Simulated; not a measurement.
# Pb4Cu3O8Cl, r2SCAN: a self-consistent calculation at fixed positions

Program: an electronic-structure code (development build), plane waves with its own PAW datasets. The cell is a known structure type with other elements put in, at an estimated volume. It was generated, and needn't be a real material.

## Input

Lengths are in Å, energies in eV and positions fractional. Keys for the starting density, mixing and convergence are left out.

```yaml
crystal:
  lattice:
    - [3.97356686, 0.0, 0.0]
    - [0.0, 3.97356686, 0.0]
    - [0.0, 0.0, 15.51921313]
  atoms:
    - { symbol: Pb, position: [0.0, 0.0, 0.0] }
    - { symbol: Pb, position: [0.0, 0.0, 0.237] }
    - { symbol: Pb, position: [0.0, 0.0, 0.501] }
    - { symbol: Pb, position: [0.0, 0.0, 0.745] }
    - { symbol: Cu, position: [0.5, 0.5, 0.363] }
    - { symbol: Cu, position: [0.5, 0.5, 0.619] }
    - { symbol: Cu, position: [0.5, 0.5, 0.87] }
    - { symbol: O, position: [0.5, 0.0, 0.339] }
    - { symbol: O, position: [0.0, 0.5, 0.339] }
    - { symbol: O, position: [0.5, 0.5, 0.478] }
    - { symbol: O, position: [0.5, 0.0, 0.607] }
    - { symbol: O, position: [0.0, 0.5, 0.607] }
    - { symbol: O, position: [0.5, 0.5, 0.747] }
    - { symbol: O, position: [0.5, 0.0, 0.915] }
    - { symbol: O, position: [0.0, 0.5, 0.915] }
    - { symbol: Cl, position: [0.5, 0.5, 0.121] }
kpoints:
  mp_grid: { grid: [5, 5, 2], shift: [0.0, 0.0, 0.0] }
magnetization:
  spin_polarized: false
scf:
  occupations: { method: fermi_dirac, width: 0.1444 }
  lower_state_search: "off"
hamiltonian:
  pseudopotentials: { kind: paw }
  xc: r2scan
basis:
  ecutwfc: 500
```

## Result

- Free energy: -73201.7161 eV per cell, -4575.1073 eV per atom (its zero depends on the PAW datasets)
- Energy extrapolated to zero smearing: -73201.4303 eV per cell
- Valence electrons: 168
- k-points at the start of the run: 12
- Spin: not polarised

Electrons near each atom are the smooth valence density's integral over a sphere (radii in Å: Pb 1.40, Cu 1.40, O 0.95, Cl 1.28). The spheres may overlap, only waves up to 11 Å⁻¹ are summed, and the values aren't ionic charges.

| Atom | Electrons |
|---|---|
| Pb 1 | 11.87 |
| Pb 2 | 11.77 |
| Pb 3 | 11.73 |
| Pb 4 | 11.65 |
| Cu 5 | 19.11 |
| Cu 6 | 18.96 |
| Cu 7 | 18.66 |
| O 8 | 5.57 |
| O 9 | 5.57 |
| O 10 | 5.58 |
| O 11 | 5.60 |
| O 12 | 5.60 |
| O 13 | 5.61 |
| O 14 | 5.58 |
| O 15 | 5.58 |
| Cl 16 | 6.18 |

Long-wave Fourier components of the smooth valence density, as its integral over the cell times exp(-iG·r), in electrons:

| h k l | d, Å | Re | Im |
|---|---|---|---|
| 0 0 1 | 15.519 | -18.9 | 16.1 |
| 0 0 2 | 7.760 | 1.03 | 19.2 |
| 0 0 3 | 5.173 | 17.2 | 22.8 |
| 0 1 0 | 3.974 | -25.3 | 0.00 |
| 1 0 0 | 3.974 | -25.3 | 0.00 |
| 0 0 4 | 3.880 | -26.4 | -6.42 |
| 0 1 1 | 3.849 | 13.2 | -11.5 |
| 0 1 -1 | 3.849 | 13.2 | 11.5 |
| 1 0 1 | 3.849 | 13.2 | -11.5 |
| 1 0 -1 | 3.849 | 13.2 | 11.5 |
| 0 1 2 | 3.537 | 2.32 | -14.1 |
| 0 1 -2 | 3.537 | 2.32 | 14.1 |
| 1 0 2 | 3.537 | 2.32 | -14.1 |
| 1 0 -2 | 3.537 | 2.32 | 14.1 |

This state isn't known to be the ground state.
